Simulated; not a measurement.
# I2Sb2Se4Mn2, r2SCAN +U: a self-consistent calculation at fixed positions

Program: an electronic-structure code (development build), plane waves with its own PAW datasets. The cell is a slab in vacuum. It was generated, and needn't be a real material.

## Input

Lengths are in Å, energies in eV and positions fractional. Keys for the starting density, mixing and convergence are left out.

```yaml
crystal:
  lattice:
    - [9.931337, 0.0, 0.0]
    - [0.146497, 6.848745, 0.0]
    - [0.0, 0.0, 20.11896749]
  atoms:
    - { symbol: I, position: [0.9266, 0.541131, 0.57751311] }
    - { symbol: I, position: [0.087743, 0.257674, 0.42248689] }
    - { symbol: Sb, position: [0.323684, 0.471652, 0.54958516] }
    - { symbol: Sb, position: [0.69609, 0.370241, 0.43605335] }
    - { symbol: Se, position: [0.74914, 0.056811, 0.50490913] }
    - { symbol: Se, position: [0.253356, 0.750082, 0.49335232] }
    - { symbol: Se, position: [0.573322, 0.556843, 0.56586796] }
    - { symbol: Se, position: [0.433666, 0.251316, 0.43084989] }
    - { symbol: Mn, position: [0.499341, 0.889904, 0.50040932] }
    - { symbol: Mn, position: [0.995103, 0.912025, 0.4948883] }
kpoints:
  mp_grid: { grid: [2, 3, 1], shift: [0.0, 0.0, 0.0] }
magnetization:
  spin_polarized: false
scf:
  occupations: { method: fermi_dirac, width: 0.1066 }
  lower_state_search: "off"
hamiltonian:
  pseudopotentials: { kind: paw }
  xc: r2scan
  hubbard:
    projectors: all-electron-ortho-atomic
    sites: [{ species: Mn, l: d, u_eff: 4.36 }]
efield:
  axis: 3
  dipole_correction: true
  amplitude: -0.268
basis:
  ecutwfc: 500
```

## Result

- Free energy: -57764.4237 eV per cell, -5776.4424 eV per atom (its zero depends on the PAW datasets)
- Energy extrapolated to zero smearing: -57764.3343 eV per cell
- Valence electrons: 158
- k-points at the start of the run: 4
- Spin: not polarised

Electrons near each atom are the smooth valence density's integral over a sphere (radii in Å: I 1.40, Sb 1.40, Se 1.40, Mn 1.40). The spheres may overlap, only waves up to 11 Å⁻¹ are summed, and the values aren't ionic charges.

| Atom | Electrons |
|---|---|
| I 1 | 15.04 |
| I 2 | 15.04 |
| Sb 3 | 13.07 |
| Sb 4 | 12.81 |
| Se 5 | 14.93 |
| Se 6 | 15.15 |
| Se 7 | 14.91 |
| Se 8 | 14.81 |
| Mn 9 | 13.79 |
| Mn 10 | 13.79 |

Eigenvalues of the Hubbard occupation matrices (for one spin):

- Mn 9 3d: 0.02 0.04 0.74 0.98 0.99
- Mn 10 3d: 0.01 0.06 0.82 0.98 0.98

Long-wave Fourier components of the smooth valence density, as its integral over the cell times exp(-iG·r), in electrons:

| h k l | d, Å | Re | Im |
|---|---|---|---|
| 0 0 1 | 20.119 | -147 | -2.01 |
| 0 0 2 | 10.059 | 119 | 3.33 |
| 1 0 0 | 9.929 | -10.8 | 0.36 |
| 1 0 1 | 8.904 | 5.95 | 0.06 |
| 1 0 -1 | 8.904 | 15.8 | -0.23 |
| 1 0 2 | 7.067 | -2.79 | -0.58 |
| 1 0 -2 | 7.067 | -19.0 | -0.71 |
| 0 1 0 | 6.849 | -15.3 | -7.30 |
| 0 0 3 | 6.706 | -80.7 | -3.51 |
| 0 1 1 | 6.483 | -8.24 | -8.27 |
| 0 1 -1 | 6.483 | 29.8 | 16.4 |
| 1 1 0 | 5.695 | 16.4 | 6.51 |
| 0 1 2 | 5.661 | 34.2 | 26.2 |
| 0 1 -2 | 5.661 | -31.4 | -17.1 |

A later search on this cell and these settings reached a state 1.2 meV per atom lower, so the state above isn't the ground state.
